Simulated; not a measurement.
# Rb2ICl4, r2SCAN: a self-consistent calculation at fixed positions

Program: an electronic-structure code (development build), plane waves with its own PAW datasets. The cell is a known structure type with other elements put in, then strained and with its atoms displaced. It was generated, and needn't be a real material.

## Input

Lengths are in Å, energies in eV and positions fractional. Keys for the starting density, mixing and convergence are left out.

```yaml
crystal:
  lattice:
    - [0.140553, 5.641524, 0.013225]
    - [5.437874, 0.140553, -0.152357]
    - [3.022831, 2.870759, -8.472857]
  atoms:
    - { symbol: Rb, position: [0.36649, 0.326208, 0.293316] }
    - { symbol: Rb, position: [0.633102, 0.641625, 0.739979] }
    - { symbol: I, position: [0.016166, 0.021871, 0.986907] }
    - { symbol: Cl, position: [0.566454, 0.192892, 0.684452] }
    - { symbol: Cl, position: [0.179192, 0.65758, 0.698316] }
    - { symbol: Cl, position: [0.31599, 0.800352, 0.329008] }
    - { symbol: Cl, position: [0.890764, 0.327514, 0.271971] }
kpoints:
  mp_grid: { grid: [4, 4, 2], shift: [0.0, 0.0, 0.0] }
magnetization:
  spin_polarized: false
scf:
  occupations: { method: fermi_dirac }
  lower_state_search: "off"
hamiltonian:
  pseudopotentials: { kind: paw }
  xc: r2scan
basis:
  ecutwfc: 500
```

## Result

- Free energy: -18422.5373 eV per cell, -2631.7910 eV per atom (its zero depends on the PAW datasets)
- Energy extrapolated to zero smearing: -18422.3611 eV per cell
- Valence electrons: 63
- k-points at the start of the run: 20
- Spin: not polarised

Electrons near each atom are the smooth valence density's integral over a sphere (radii in Å: Rb 1.40, I 1.40, Cl 1.28). The spheres may overlap, only waves up to 11 Å⁻¹ are summed, and the values aren't ionic charges.

| Atom | Electrons |
|---|---|
| Rb 1 | 7.57 |
| Rb 2 | 7.57 |
| I 3 | 14.79 |
| Cl 4 | 6.12 |
| Cl 5 | 6.09 |
| Cl 6 | 6.12 |
| Cl 7 | 6.10 |

Long-wave Fourier components of the smooth valence density, as its integral over the cell times exp(-iG·r), in electrons:

| h k l | d, Å | Re | Im |
|---|---|---|---|
| 0 0 1 | 8.393 | 4.27 | 1.50 |
| 1 0 0 | 5.354 | 4.31 | -5.85 |
| 1 0 1 | 5.332 | 9.25 | -1.54 |
| 0 1 1 | 5.250 | 4.07 | -2.02 |
| 0 1 0 | 5.081 | 4.56 | -2.80 |
| 0 0 2 | 4.197 | -13.4 | 3.26 |
| 1 1 1 | 4.013 | 4.70 | -4.48 |
| 0 1 2 | 4.009 | 19.9 | 1.80 |
| 1 0 -1 | 3.985 | 21.6 | 5.05 |
| 1 0 2 | 3.957 | 22.2 | 1.65 |
| 1 -1 0 | 3.813 | 5.80 | -1.09 |
| 0 1 -1 | 3.791 | 20.9 | -1.58 |
| 1 1 2 | 3.673 | 15.3 | 0.47 |
| 1 1 0 | 3.570 | 15.1 | -2.07 |

This state isn't known to be the ground state.
